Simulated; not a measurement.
# Co6MgP4, r2SCAN: a self-consistent calculation at fixed positions

Program: an electronic-structure code (development build), plane waves with its own PAW datasets. The cell is a slab in vacuum. It was generated, and needn't be a real material.

## Input

Lengths are in Å, energies in eV and positions fractional. Keys for the starting density, mixing and convergence are left out.

```yaml
crystal:
  lattice:
    - [6.684908, 0.0, 0.0]
    - [3.415174, 5.894189, 0.0]
    - [0.0, 0.0, 19.17499902]
  atoms:
    - { symbol: Co, position: [0.51006, 0.937765, 0.45828923], spin: 3.0 }
    - { symbol: Co, position: [0.957361, 0.520836, 0.45806333], spin: 3.0 }
    - { symbol: Co, position: [0.537662, 0.505555, 0.45658697], spin: -3.0 }
    - { symbol: Co, position: [0.167321, 0.632988, 0.55671445], spin: -3.0 }
    - { symbol: Co, position: [0.59824, 0.202427, 0.55242051], spin: -3.0 }
    - { symbol: Co, position: [0.21384, 0.206519, 0.54490999], spin: 3.0 }
    - { symbol: Mg, position: [0.0298, 0.98955, 0.44328555] }
    - { symbol: P, position: [0.819536, 0.36742, 0.54416923] }
    - { symbol: P, position: [0.352228, 0.856583, 0.55645766] }
    - { symbol: P, position: [0.818683, 0.805513, 0.55613394] }
    - { symbol: P, position: [0.348363, 0.327123, 0.45230977] }
kpoints:
  mp_grid: { grid: [3, 3, 1], shift: [0.0, 0.0, 0.0] }
magnetization:
  spin_polarized: true
scf:
  occupations: { method: fermi_dirac }
hamiltonian:
  pseudopotentials: { kind: paw }
  xc: r2scan
efield:
  axis: 3
  dipole_correction: true
  amplitude: -0.298
basis:
  ecutwfc: 500
```

## Result

- Free energy: -35745.9324 eV per cell, -3249.6302 eV per atom (its zero depends on the PAW datasets)
- Energy extrapolated to zero smearing: -35745.8125 eV per cell
- Valence electrons: 132
- k-points at the start of the run: 5
- Spin: collinear
- Total spin moment of the cell: about 0.2 μB

Electrons near each atom are the smooth valence density's integral over a sphere (radii in Å: Co 1.39, Mg 1.40, P 1.39). The spheres may overlap, only waves up to 11 Å⁻¹ are summed, and the values aren't ionic charges. The spin moments are the program's own, from other spheres that don't overlap.

| Atom | Electrons | Spin moment, μB |
|---|---|---|
| Co 1 | 16.41 | 1.84 |
| Co 2 | 16.47 | 1.80 |
| Co 3 | 16.51 | -1.65 |
| Co 4 | 16.66 | -1.51 |
| Co 5 | 16.57 | -1.67 |
| Co 6 | 17.02 | 1.24 |
| Mg 7 | 8.61 | -0.03 |
| P 8 | 4.61 | -0.02 |
| P 9 | 4.63 | 0.01 |
| P 10 | 4.77 | 0.08 |
| P 11 | 4.93 | -0.02 |

Long-wave Fourier components of the smooth valence density, as its integral over the cell times exp(-iG·r), in electrons:

| h k l | d, Å | Re | Im |
|---|---|---|---|
| 0 0 1 | 19.175 | -124 | 2.70 |
| 0 0 2 | 9.588 | 103 | -4.27 |
| 0 0 3 | 6.392 | -73.1 | 3.98 |
| 0 1 0 | 5.894 | -10.2 | -8.83 |
| 1 1 0 | 5.846 | -12.4 | 8.52 |
| 1 0 0 | 5.784 | -9.77 | -11.8 |
| 0 1 1 | 5.634 | 14.6 | 10.2 |
| 0 1 -1 | 5.634 | 5.06 | 6.97 |
| 1 1 1 | 5.592 | 3.50 | -6.96 |
| 1 1 -1 | 5.592 | 21.0 | -8.20 |
| 1 0 1 | 5.538 | 15.2 | 12.7 |
| 1 0 -1 | 5.538 | 3.81 | 9.23 |
| 0 1 2 | 5.021 | -18.2 | -11.0 |
| 0 1 -2 | 5.021 | 0.61 | -4.71 |

This state isn't known to be the ground state.
